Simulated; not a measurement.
# Se6Mo6Ag, r2SCAN: a self-consistent calculation at fixed positions

Program: an electronic-structure code (development build), plane waves with its own PAW datasets. The cell is a known structure type with other elements put in, at an estimated volume. It was generated, and needn't be a real material.

## Input

Lengths are in Å, energies in eV and positions fractional. Keys for the starting density, mixing and convergence are left out.

```yaml
crystal:
  lattice:
    - [0.0, 4.378213, 0.0]
    - [8.331496, -2.189107, 0.0]
    - [4.192915, 0.0, -7.64267]
  atoms:
    - { symbol: Se, position: [0.88622, 0.77244, 0.64195] }
    - { symbol: Se, position: [0.11378, 0.22756, 0.35805] }
    - { symbol: Mo, position: [0.71559, 0.43118, 0.6898] }
    - { symbol: Mo, position: [0.28441, 0.56882, 0.3102] }
    - { symbol: Ag, position: [0.0, 0.0, 0.0] }
    - { symbol: Mo, position: [0.84841, 0.69682, 0.37681] }
    - { symbol: Mo, position: [0.15159, 0.30318, 0.62319] }
    - { symbol: Se, position: [0.81636, 0.63272, 0.09872] }
    - { symbol: Se, position: [0.18364, 0.36728, 0.90128] }
    - { symbol: Se, position: [0.53957, 0.07914, 0.74738] }
    - { symbol: Se, position: [0.46043, 0.92086, 0.25262] }
    - { symbol: Mo, position: [0.68426, 0.36852, 0.4315] }
    - { symbol: Mo, position: [0.31574, 0.63148, 0.5685] }
kpoints:
  mp_grid: { grid: [4, 3, 3], shift: [0.0, 0.5, 0.0] }
magnetization:
  spin_polarized: false
scf:
  occupations: { method: fermi_dirac }
  lower_state_search: "off"
hamiltonian:
  pseudopotentials: { kind: paw }
  xc: r2scan
basis:
  ecutwfc: 500
```

## Result

- Free energy: -70283.8687 eV per cell, -5406.4514 eV per atom (its zero depends on the PAW datasets)
- Energy extrapolated to zero smearing: -70283.8119 eV per cell
- Valence electrons: 199
- k-points at the start of the run: 19
- Spin: not polarised

Electrons near each atom are the smooth valence density's integral over a sphere (radii in Å: Se 1.40, Mo 1.40, Ag 1.40). The spheres may overlap, only waves up to 11 Å⁻¹ are summed, and the values aren't ionic charges.

| Atom | Electrons |
|---|---|
| Se 1 | 15.10 |
| Se 2 | 15.10 |
| Mo 3 | 13.05 |
| Mo 4 | 13.05 |
| Ag 5 | 17.95 |
| Mo 6 | 13.09 |
| Mo 7 | 13.09 |
| Se 8 | 15.09 |
| Se 9 | 15.09 |
| Se 10 | 15.11 |
| Se 11 | 15.11 |
| Mo 12 | 13.06 |
| Mo 13 | 13.06 |

Long-wave Fourier components of the smooth valence density, as its integral over the cell times exp(-iG·r), in electrons:

| h k l | d, Å | Re | Im |
|---|---|---|---|
| 0 0 1 | 7.643 | -27.6 | 0.00 |
| 0 1 1 | 7.326 | 50.5 | 0.00 |
| 0 1 0 | 7.304 | -20.0 | 0.00 |
| 0 1 2 | 4.354 | 19.3 | 0.00 |
| 0 1 -1 | 4.340 | 4.31 | 0.00 |
| 1 0 0 | 4.194 | 19.4 | 0.00 |
| 1 -1 0 | 4.194 | 19.4 | 0.00 |
| 0 2 1 | 4.166 | 22.5 | 0.00 |
| 1 0 1 | 3.912 | 7.25 | 0.00 |
| 1 -1 -1 | 3.912 | 7.25 | 0.00 |
| 0 0 2 | 3.821 | -7.92 | 0.00 |
| 0 2 2 | 3.663 | -14.1 | 0.00 |
| 0 2 0 | 3.652 | -1.74 | 0.00 |
| 1 0 -1 | 3.480 | 15.9 | 0.00 |

This state isn't known to be the ground state.
